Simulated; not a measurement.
# Cu4Sn4, PBE: a self-consistent calculation at fixed positions

Program: an electronic-structure code (development build), plane waves with its own PAW datasets. The cell is strained, with displaced atoms. It was generated, and needn't be a real material.

## Input

Lengths are in Å, energies in eV and positions fractional. Keys for the starting density, mixing and convergence are left out.

```yaml
crystal:
  lattice:
    - [4.134791, 0.024685, -5.088863]
    - [-2.078174, 3.64409, -0.026491]
    - [4.120323, -0.05793, 5.076944]
  atoms:
    - { symbol: Cu, position: [0.994335, 0.92502, 0.013242], spin: 1, spin_axis: [0.03507, -0.99604, 0.0817] }
    - { symbol: Cu, position: [0.492451, 0.988949, 0.50841], spin: 1, spin_axis: [-0.65469, 0.19857, -0.72935] }
    - { symbol: Cu, position: [0.238529, 0.061437, 0.783865], spin: 1, spin_axis: [0.23218, 0.26771, 0.93511] }
    - { symbol: Cu, position: [0.79779, 0.088136, 0.324479], spin: 1, spin_axis: [0.66231, 0.61411, 0.4292] }
    - { symbol: Sn, position: [0.021433, 0.683002, 0.301442] }
    - { symbol: Sn, position: [0.55662, 0.648931, 0.805857] }
    - { symbol: Sn, position: [0.501601, 0.338559, 0.204014] }
    - { symbol: Sn, position: [0.920212, 0.346937, 0.737276] }
kpoints:
  mp_grid: { grid: [3, 5, 3], shift: [0.0, 0.0, 0.0] }
magnetization:
  noncollinear: true
  spin_orbit: false
scf:
  occupations: { method: fermi_dirac }
hamiltonian:
  pseudopotentials: { kind: paw }
  xc: pbe
basis:
  ecutwfc: 420
```

## Result

- Free energy: -50596.3346 eV per cell, -6324.5418 eV per atom (its zero depends on the PAW datasets)
- Energy extrapolated to zero smearing: -50596.2924 eV per cell
- Valence electrons: 132
- k-points at the start of the run: 45
- Spin: spinor wavefunctions, with every site's spin moment under 0.01 μB

Electrons near each atom are the smooth valence density's integral over a sphere (radii in Å: Cu 1.40, Sn 1.40). The spheres may overlap, only waves up to 11 Å⁻¹ are summed, and the values aren't ionic charges.

| Atom | Electrons |
|---|---|
| Cu 1 | 18.90 |
| Cu 2 | 18.64 |
| Cu 3 | 18.61 |
| Cu 4 | 18.91 |
| Sn 5 | 12.36 |
| Sn 6 | 12.28 |
| Sn 7 | 12.28 |
| Sn 8 | 12.45 |

Long-wave Fourier components of the smooth valence density, as its integral over the cell times exp(-iG·r), in electrons:

| h k l | d, Å | Re | Im |
|---|---|---|---|
| 1 0 0 | 5.880 | 5.66 | 7.36 |
| 0 0 1 | 5.822 | -1.54 | 1.31 |
| 1 0 -1 | 5.082 | -0.04 | -2.66 |
| 0 1 -1 | 3.895 | -6.57 | 7.14 |
| 1 -1 0 | 3.860 | 0.90 | -12.2 |
| 0 1 0 | 3.635 | 37.8 | -5.51 |
| 1 -1 1 | 3.602 | 41.8 | -7.79 |
| 1 0 1 | 3.577 | 40.1 | -12.6 |
| 2 0 -1 | 3.075 | -1.32 | 2.75 |
| 1 0 -2 | 3.050 | 1.24 | -6.85 |
| 1 1 -1 | 2.980 | -27.9 | 15.8 |
| 0 1 -2 | 2.946 | 25.6 | 8.59 |
| 2 0 0 | 2.940 | 28.6 | 7.74 |
| 1 -1 -1 | 2.934 | 31.7 | -20.8 |

This state isn't known to be the ground state.
